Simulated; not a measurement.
# H2ZrGa, PBE0: a self-consistent calculation at fixed positions

Program: an electronic-structure code (development build), plane waves with its own PAW datasets. The cell is a known structure type with other elements put in, then strained and with its atoms displaced. It was generated, and needn't be a real material.

## Input

Lengths are in Å, energies in eV and positions fractional. Keys for the starting density, mixing and convergence are left out.

```yaml
crystal:
  lattice:
    - [-0.015306, 2.833162, 2.83368]
    - [2.811309, -0.021668, 2.840042]
    - [2.794828, 2.823043, -0.005187]
  atoms:
    - { symbol: H, position: [0.274438, 0.232706, 0.248056] }
    - { symbol: H, position: [0.829233, 0.716143, 0.654222] }
    - { symbol: Zr, position: [0.07341, 0.022751, 0.992479] }
    - { symbol: Ga, position: [0.556614, 0.433211, 0.561511] }
kpoints:
  mp_grid: { grid: [3, 3, 3], shift: [0, 0, 0] }
magnetization:
  spin_polarized: false
scf:
  occupations: { method: methfessel_paxton, width: 0.1191 }
hamiltonian:
  pseudopotentials: { kind: paw }
  xc: pbe0
basis:
  ecutwfc: 420
```

## Result

The hybrid ran on the mesh above. Its free energy and density were then corrected to a 6×6×6 mesh, by adding the change that a PBE run showed between the two meshes.

- Free energy: -8000.3484 eV per cell, -2000.0871 eV per atom (its zero depends on the PAW datasets)
- Valence electrons: 27
- k-points at the start of the run: 14
- Spin: not polarised

Electrons near each atom are the smooth valence density's integral over a sphere (radii in Å: H 0.66, Zr 1.40, Ga 1.40). The spheres may overlap, only waves up to 11 Å⁻¹ are summed, and the values aren't ionic charges.

| Atom | Electrons |
|---|---|
| H 1 | 0.57 |
| H 2 | 0.58 |
| Zr 3 | 10.05 |
| Ga 4 | 12.23 |

Long-wave Fourier components of the smooth valence density, as its integral over the cell times exp(-iG·r), in electrons:

| h k l | d, Å | Re | Im |
|---|---|---|---|
| 0 1 0 | 3.284 | -2.36 | -4.89 |
| 1 0 0 | 3.275 | -2.95 | 0.36 |
| 0 0 1 | 3.259 | -2.78 | 3.76 |
| 1 1 1 | 3.251 | -3.42 | -0.40 |
| 1 1 0 | 2.839 | 12.1 | -2.36 |
| 1 0 1 | 2.839 | 10.3 | -8.13 |
| 0 1 1 | 2.811 | 13.1 | -0.77 |
| 0 1 -1 | 2.012 | 8.67 | 4.33 |
| 1 -1 0 | 2.009 | 8.65 | -6.24 |
| 2 1 1 | 2.003 | 7.84 | -7.09 |
| 1 2 1 | 1.998 | 10.0 | -1.03 |
| 1 0 -1 | 1.997 | 10.2 | -1.70 |
| 1 1 2 | 1.986 | 8.52 | -5.64 |
| 1 -1 1 | 1.718 | -0.27 | 5.00 |

This state isn't known to be the ground state.
